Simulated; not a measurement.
# Te2Au2Rb2, a composed functional: a self-consistent calculation at fixed positions

Program: an electronic-structure code (development build), plane waves with its own PAW datasets. The cell is strained, with displaced atoms. It was generated, and needn't be a real material.

## Input

Lengths are in Å, energies in eV and positions fractional. Keys for the starting density, mixing and convergence are left out.

```yaml
crystal:
  lattice:
    - [6.100595, 0.063637, 0.148317]
    - [0.054439, 5.132009, 0.031674]
    - [0.180024, 0.044941, 7.534199]
  atoms:
    - { symbol: Te, position: [0.270858, 0.966453, 0.283464] }
    - { symbol: Te, position: [0.757647, 0.010632, 0.699893] }
    - { symbol: Au, position: [0.986698, 0.013117, 0.007696] }
    - { symbol: Au, position: [0.492544, 0.959028, 0.005596] }
    - { symbol: Rb, position: [0.260507, 0.477153, 0.694386] }
    - { symbol: Rb, position: [0.738712, 0.491101, 0.284399] }
kpoints:
  mp_grid: { grid: [3, 4, 3], shift: [0.5, 0.0, 0.5] }
magnetization:
  spin_polarized: false
scf:
  occupations: { method: fermi_dirac, width: 0.1157 }
  lower_state_search: "off"
hamiltonian:
  pseudopotentials: { kind: paw }
  xc: { exchange: slater, correlation: pbe }
basis:
  ecutwfc: 420
```

## Result

- Free energy: -45338.6288 eV per cell, -7556.4381 eV per atom (its zero depends on the PAW datasets)
- Energy extrapolated to zero smearing: -45338.6278 eV per cell
- Valence electrons: 88
- k-points at the start of the run: 19
- Spin: not polarised

Electrons near each atom are the smooth valence density's integral over a sphere (radii in Å: Te 1.40, Au 1.40, Rb 1.40). The spheres may overlap, only waves up to 11 Å⁻¹ are summed, and the values aren't ionic charges.

| Atom | Electrons |
|---|---|
| Te 1 | 14.17 |
| Te 2 | 14.04 |
| Au 3 | 17.71 |
| Au 4 | 17.87 |
| Rb 5 | 7.42 |
| Rb 6 | 7.43 |

Long-wave Fourier components of the smooth valence density, as the integral over the cell of the density times exp(-iG·r), in electrons:

| h k l | d, Å | Re | Im |
|---|---|---|---|
| 0 0 1 | 7.527 | 23.2 | -2.12 |
| 1 0 0 | 6.094 | -2.15 | 0.74 |
| 0 1 0 | 5.131 | 44.0 | 3.29 |
| 1 0 1 | 4.852 | -12.0 | 2.14 |
| 1 0 -1 | 4.629 | 12.5 | -1.95 |
| 0 1 1 | 4.262 | 29.8 | 1.58 |
| 0 1 -1 | 4.217 | 22.2 | 3.64 |
| 1 1 0 | 3.966 | 3.17 | -4.23 |
| 1 -1 0 | 3.886 | -2.66 | 5.76 |
| 0 0 2 | 3.764 | -0.66 | -5.57 |
| 1 1 1 | 3.568 | -30.1 | -6.56 |
| 1 -1 1 | 3.484 | -28.1 | 7.13 |
| 1 1 -1 | 3.452 | 29.4 | -4.77 |
| 1 -1 -1 | 3.422 | 28.8 | -0.80 |

This state isn't known to be the ground state.
